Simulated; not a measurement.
# DyNi2Si2, PBE: a self-consistent calculation at fixed positions

Program: an electronic-structure code (development build), plane waves with its own PAW datasets. The cell is a known structure type with other elements put in, then strained and with its atoms displaced. It was generated, and needn't be a real material.

## Input

Lengths are in Å, energies in eV and positions fractional. Keys for the starting density, mixing and convergence are left out.

```yaml
crystal:
  lattice:
    - [-0.015667, 3.944955, 0.006717]
    - [3.936296, -0.015667, 0.022304]
    - [1.933325, 1.956516, -4.803166]
  atoms:
    - { symbol: Dy, position: [0.992967, 0.983294, 0.040931] }
    - { symbol: Ni, position: [0.696276, 0.227553, 0.517955] }
    - { symbol: Ni, position: [0.294358, 0.738151, 0.507053] }
    - { symbol: Si, position: [0.384109, 0.37856, 0.240986] }
    - { symbol: Si, position: [0.606131, 0.611777, 0.766552] }
kpoints:
  mp_grid: { grid: [5, 5, 4], shift: [0.0, 0.0, 0.0] }
magnetization:
  spin_polarized: false
scf:
  occupations: { method: fermi_dirac }
  lower_state_search: "off"
hamiltonian:
  pseudopotentials: { kind: paw }
  xc: pbe
basis:
  ecutwfc: 420
```

## Result

- Free energy: -23556.3220 eV per cell, -4711.2644 eV per atom (its zero depends on the PAW datasets)
- Energy extrapolated to zero smearing: -23555.9205 eV per cell
- Valence electrons: 64
- k-points at the start of the run: 51
- Spin: not polarised

Electrons near each atom are the smooth valence density's integral over a sphere (radii in Å: Dy 1.40, Ni 1.38, Si 1.40). The spheres may overlap, only waves up to 11 Å⁻¹ are summed, and the values aren't ionic charges.

| Atom | Electrons |
|---|---|
| Dy 1 | 17.98 |
| Ni 2 | 18.03 |
| Ni 3 | 18.05 |
| Si 4 | 3.82 |
| Si 5 | 3.89 |

Long-wave Fourier components of the smooth valence density, as its integral over the cell times exp(-iG·r), in electrons:

| h k l | d, Å | Re | Im |
|---|---|---|---|
| 0 0 1 | 4.817 | -15.7 | -1.66 |
| 0 1 0 | 3.658 | 12.7 | 1.53 |
| 1 0 0 | 3.655 | 2.66 | 0.27 |
| 1 0 1 | 3.646 | 19.6 | -3.46 |
| 0 1 1 | 3.629 | 11.7 | -2.19 |
| 1 -1 0 | 2.797 | -11.5 | 1.28 |
| 1 1 1 | 2.775 | -11.4 | -2.68 |
| 0 1 -1 | 2.502 | 9.23 | 3.59 |
| 1 0 -1 | 2.495 | 19.2 | 4.15 |
| 1 0 2 | 2.486 | 4.56 | -4.19 |
| 0 1 2 | 2.475 | 9.68 | -4.28 |
| 1 -1 1 | 2.425 | 33.2 | -6.99 |
| 1 1 0 | 2.416 | 33.0 | 4.68 |
| 1 -1 -1 | 2.413 | 33.4 | 2.05 |

This state isn't known to be the ground state.
